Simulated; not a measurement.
# Ni10Er2, PBE: a self-consistent calculation at fixed positions

Program: an electronic-structure code (development build), plane waves with its own PAW datasets. The cell is strained, with displaced atoms. It was generated, and needn't be a real material.

## Input

Lengths are in Å, energies in eV and positions fractional. Keys for the starting density, mixing and convergence are left out.

```yaml
crystal:
  lattice:
    - [4.912698, 0.023626, 0.011276]
    - [-2.435888, 4.241323, -0.002232]
    - [0.018417, 0.006423, 8.04183]
  atoms:
    - { symbol: Ni, position: [0.320823, 0.637105, 0.000784] }
    - { symbol: Ni, position: [0.376323, 0.69786, 0.520756] }
    - { symbol: Ni, position: [0.65946, 0.298549, 0.997176] }
    - { symbol: Ni, position: [0.69061, 0.354752, 0.498166] }
    - { symbol: Er, position: [0.972856, 0.008973, 0.001518] }
    - { symbol: Er, position: [0.989469, 0.989372, 0.50458] }
    - { symbol: Ni, position: [0.485654, 0.983008, 0.235562] }
    - { symbol: Ni, position: [0.489365, 0.970691, 0.741298] }
    - { symbol: Ni, position: [0.502589, 0.500737, 0.272052] }
    - { symbol: Ni, position: [0.499196, 0.515217, 0.752865] }
    - { symbol: Ni, position: [0.00162, 0.479093, 0.274143] }
    - { symbol: Ni, position: [0.001625, 0.542089, 0.773559] }
kpoints:
  mp_grid: { grid: [4, 4, 3], shift: [0.5, 0.0, 0.0] }
magnetization:
  spin_polarized: false
scf:
  occupations: { method: fermi_dirac }
  lower_state_search: "off"
hamiltonian:
  pseudopotentials: { kind: paw }
  xc: pbe
basis:
  ecutwfc: 420
```

## Result

- Free energy: -82570.8358 eV per cell, -6880.9030 eV per atom (its zero depends on the PAW datasets)
- Energy extrapolated to zero smearing: -82569.9774 eV per cell
- Valence electrons: 224
- k-points at the start of the run: 24
- Spin: not polarised

Electrons near each atom are the smooth valence density's integral over a sphere (radii in Å: Ni 1.38, Er 1.40). The spheres may overlap, only waves up to 11 Å⁻¹ are summed, and the values aren't ionic charges.

| Atom | Electrons |
|---|---|
| Ni 1 | 17.87 |
| Ni 2 | 18.02 |
| Ni 3 | 17.79 |
| Ni 4 | 17.86 |
| Er 5 | 20.10 |
| Er 6 | 20.09 |
| Ni 7 | 17.82 |
| Ni 8 | 18.04 |
| Ni 9 | 17.83 |
| Ni 10 | 17.95 |
| Ni 11 | 17.83 |
| Ni 12 | 17.87 |

Long-wave Fourier components of the smooth valence density, as its integral over the cell times exp(-iG·r), in electrons:

| h k l | d, Å | Re | Im |
|---|---|---|---|
| 0 0 1 | 8.042 | -1.36 | 2.87 |
| 1 0 0 | 4.272 | -28.1 | 4.21 |
| 0 1 0 | 4.253 | -25.1 | 7.65 |
| 1 -1 0 | 4.236 | -26.9 | 8.62 |
| 0 0 2 | 4.021 | 5.37 | 4.83 |
| 1 0 1 | 3.780 | 3.76 | -4.14 |
| 1 0 -1 | 3.765 | 1.34 | -1.51 |
| 0 1 1 | 3.762 | -7.88 | -6.36 |
| 0 1 -1 | 3.757 | 12.2 | -6.23 |
| 1 -1 1 | 3.753 | -3.16 | 4.40 |
| 1 -1 -1 | 3.743 | -5.22 | 4.64 |
| 1 0 2 | 2.935 | 24.9 | 17.0 |
| 0 1 2 | 2.924 | 32.6 | -23.7 |
| 1 -1 2 | 2.921 | 31.5 | 4.09 |

This state isn't known to be the ground state.
